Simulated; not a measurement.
# MoO3Sr, PBE: a self-consistent calculation at fixed positions

Program: an electronic-structure code (development build), plane waves with its own PAW datasets. The cell is a known structure type with other elements put in, at an estimated volume. It was generated, and needn't be a real material.

## Input

Lengths are in Å, energies in eV and positions fractional. Keys for the starting density, mixing and convergence are left out.

```yaml
crystal:
  lattice:
    - [4.05206782, 0.0, 0.0]
    - [0.0, 4.05206782, 0.0]
    - [0.0, 0.0, 4.05206782]
  atoms:
    - { symbol: Mo, position: [0.0, 0.0, 0.0], spin: 2.0 }
    - { symbol: O, position: [0.5, 0.0, 0.0] }
    - { symbol: O, position: [0.0, 0.5, 0.0] }
    - { symbol: O, position: [0.0, 0.0, 0.5] }
    - { symbol: Sr, position: [0.5, 0.5, 0.5] }
kpoints:
  mp_grid: { grid: [5, 5, 5], shift: [0.0, 0.0, 0.0] }
magnetization:
  spin_polarized: true
scf:
  occupations: { method: fermi_dirac, width: 0.0727 }
hamiltonian:
  pseudopotentials: { kind: paw }
  xc: pbe
basis:
  ecutwfc: 420
```

## Result

- Free energy: -10207.0775 eV per cell, -2041.4155 eV per atom (its zero depends on the PAW datasets)
- Energy extrapolated to zero smearing: -10207.0631 eV per cell
- Valence electrons: 42
- k-points at the start of the run: 10
- Spin: collinear, with every site's spin moment under 0.01 μB

Electrons near each atom are the smooth valence density's integral over a sphere (radii in Å: Mo 1.40, O 0.95, Sr 1.40). The spheres may overlap, only waves up to 11 Å⁻¹ are summed, and the values aren't ionic charges.

| Atom | Electrons |
|---|---|
| Mo 1 | 13.14 |
| O 2 | 5.71 |
| O 3 | 5.71 |
| O 4 | 5.71 |
| Sr 5 | 7.99 |

Long-wave Fourier components of the smooth valence density, as its integral over the cell times exp(-iG·r), in electrons:

| h k l | d, Å | Re | Im |
|---|---|---|---|
| 0 0 1 | 4.052 | 8.70 | 0.00 |
| 0 1 0 | 4.052 | 8.70 | 0.00 |
| 1 0 0 | 4.052 | 8.70 | 0.00 |
| 0 1 1 | 2.865 | 7.24 | 0.00 |
| 0 1 -1 | 2.865 | 7.24 | 0.00 |
| 1 0 1 | 2.865 | 7.24 | 0.00 |
| 1 0 -1 | 2.865 | 7.24 | 0.00 |
| 1 1 0 | 2.865 | 7.24 | 0.00 |
| 1 -1 0 | 2.865 | 7.24 | 0.00 |
| 1 1 1 | 2.340 | -8.56 | 0.00 |
| 1 1 -1 | 2.340 | -8.56 | 0.00 |
| 1 -1 1 | 2.340 | -8.56 | 0.00 |
| 1 -1 -1 | 2.340 | -8.56 | 0.00 |
| 0 0 2 | 2.026 | 16.0 | 0.00 |

This state isn't known to be the ground state.
